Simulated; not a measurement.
# BPrPd3, a composed functional: a self-consistent calculation at fixed positions

Program: an electronic-structure code (development build), plane waves with its own PAW datasets. The cell is strained, with displaced atoms. It was generated, and needn't be a real material.

## Input

Lengths are in Å, energies in eV and positions fractional. Keys for the starting density, mixing and convergence are left out.

```yaml
crystal:
  lattice:
    - [4.172901, 0.068793, 0.082492]
    - [0.068793, 4.269152, 0.03612]
    - [0.082492, 0.03612, 4.209251]
  atoms:
    - { symbol: B, position: [0.501054, 0.502135, 0.50607] }
    - { symbol: Pr, position: [0.001269, 0.00285, 0.003073] }
    - { symbol: Pd, position: [0.005457, 0.496706, 0.495681] }
    - { symbol: Pd, position: [0.490734, 0.009839, 0.491963] }
    - { symbol: Pd, position: [0.504696, 0.499357, 0.994914] }
kpoints:
  mp_grid: { grid: [4, 4, 4], shift: [0.0, 0.0, 0.5] }
magnetization:
  spin_polarized: false
scf:
  occupations: { method: fermi_dirac }
  lower_state_search: "off"
hamiltonian:
  pseudopotentials: { kind: paw }
  xc: { exchange: pbe, correlation: pbe }
basis:
  ecutwfc: 420
```

## Result

- Free energy: -28010.6768 eV per cell, -5602.1354 eV per atom (its zero depends on the PAW datasets)
- Energy extrapolated to zero smearing: -28010.4340 eV per cell
- Valence electrons: 70
- k-points at the start of the run: 32
- Spin: not polarised

Electrons near each atom are the smooth valence density's integral over a sphere (radii in Å: B 1.15, Pr 1.40, Pd 1.40). The spheres may overlap, only waves up to 11 Å⁻¹ are summed, and the values aren't ionic charges.

| Atom | Electrons |
|---|---|
| B 1 | 3.30 |
| Pr 2 | 10.55 |
| Pd 3 | 17.64 |
| Pd 4 | 17.60 |
| Pd 5 | 17.63 |

Long-wave Fourier components of the smooth valence density, as its integral over the cell times exp(-iG·r), in electrons:

| h k l | d, Å | Re | Im |
|---|---|---|---|
| 0 1 0 | 4.267 | -8.16 | -1.37 |
| 0 0 1 | 4.206 | -8.10 | -0.73 |
| 1 0 0 | 4.169 | -8.08 | -0.95 |
| 1 1 0 | 3.031 | -4.70 | -0.28 |
| 1 0 1 | 3.020 | -4.77 | 1.10 |
| 0 1 1 | 3.020 | -4.72 | -0.02 |
| 0 1 -1 | 2.972 | -4.65 | 1.60 |
| 1 -1 0 | 2.935 | -4.64 | -1.07 |
| 1 0 -1 | 2.905 | -4.70 | 1.60 |
| 1 1 1 | 2.507 | 32.7 | 0.53 |
| 1 -1 1 | 2.426 | 31.3 | 1.34 |
| 1 1 -1 | 2.414 | 31.3 | -1.49 |
| 1 -1 -1 | 2.389 | 30.8 | -0.67 |
| 0 2 0 | 2.134 | 27.7 | -0.72 |

This state isn't known to be the ground state.
